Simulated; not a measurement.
# NiAlAs6, a composed functional: a self-consistent calculation at fixed positions

Program: an electronic-structure code (development build), plane waves with its own PAW datasets. The cell is a known structure type with other elements put in, then strained and with its atoms displaced. It was generated, and needn't be a real material.

## Input

Lengths are in Å, energies in eV and positions fractional. Keys for the starting density, mixing and convergence are left out.

```yaml
crystal:
  lattice:
    - [2.867094, 4.982142, -0.020158]
    - [-2.941743, 5.025241, 0.027921]
    - [-2.959672, 1.693434, 5.216407]
  atoms:
    - { symbol: Ni, position: [0.478675, 0.983873, 0.521787] }
    - { symbol: Al, position: [0.011809, 0.984614, 0.018536] }
    - { symbol: As, position: [0.402913, 0.571847, 0.275546] }
    - { symbol: As, position: [0.10077, 0.147955, 0.249092] }
    - { symbol: As, position: [0.908378, 0.681252, 0.304467] }
    - { symbol: As, position: [0.59748, 0.380996, 0.788216] }
    - { symbol: As, position: [0.968723, 0.877677, 0.716289] }
    - { symbol: As, position: [0.199965, 0.272916, 0.696081] }
kpoints:
  mp_grid: { grid: [4, 4, 4], shift: [0.0, 0.0, 0.0] }
magnetization:
  spin_polarized: false
scf:
  occupations: { method: fermi_dirac }
  lower_state_search: "off"
hamiltonian:
  pseudopotentials: { kind: paw }
  xc: { exchange: { rpbe: 0.69, b88: 0.31 }, correlation: vwn5 }
basis:
  ecutwfc: 420
```

## Result

- Free energy: -35827.1723 eV per cell, -4478.3965 eV per atom (its zero depends on the PAW datasets)
- Energy extrapolated to zero smearing: -35827.0993 eV per cell
- Valence electrons: 111
- k-points at the start of the run: 36
- Spin: not polarised

Electrons near each atom are the smooth valence density's integral over a sphere (radii in Å: Ni 1.38, Al 1.40, As 1.40). The spheres may overlap, only waves up to 11 Å⁻¹ are summed, and the values aren't ionic charges.

| Atom | Electrons |
|---|---|
| Ni 1 | 17.63 |
| Al 2 | 3.78 |
| As 3 | 14.17 |
| As 4 | 14.20 |
| As 5 | 14.41 |
| As 6 | 14.15 |
| As 7 | 13.98 |
| As 8 | 14.27 |

Long-wave Fourier components of the smooth valence density, as its integral over the cell times exp(-iG·r), in electrons:

| h k l | d, Å | Re | Im |
|---|---|---|---|
| 0 0 1 | 5.191 | -24.5 | 1.52 |
| 0 1 1 | 4.830 | 3.32 | 2.82 |
| 1 1 0 | 4.761 | -4.77 | 2.33 |
| 1 0 0 | 4.734 | 2.04 | -12.2 |
| 1 0 -1 | 4.228 | 14.5 | 12.0 |
| 1 1 1 | 4.212 | 10.2 | 2.74 |
| 0 1 0 | 4.211 | 6.29 | -3.47 |
| 0 1 2 | 3.107 | 13.8 | -9.42 |
| 1 1 -1 | 3.070 | 30.7 | -1.98 |
| 1 0 1 | 3.050 | 2.75 | -0.33 |
| 1 2 1 | 2.911 | -9.21 | 8.83 |
| 1 -1 -1 | 2.904 | -4.23 | -1.34 |
| 2 1 0 | 2.874 | -19.0 | 12.1 |
| 1 0 -2 | 2.658 | -12.7 | 8.62 |

This state isn't known to be the ground state.
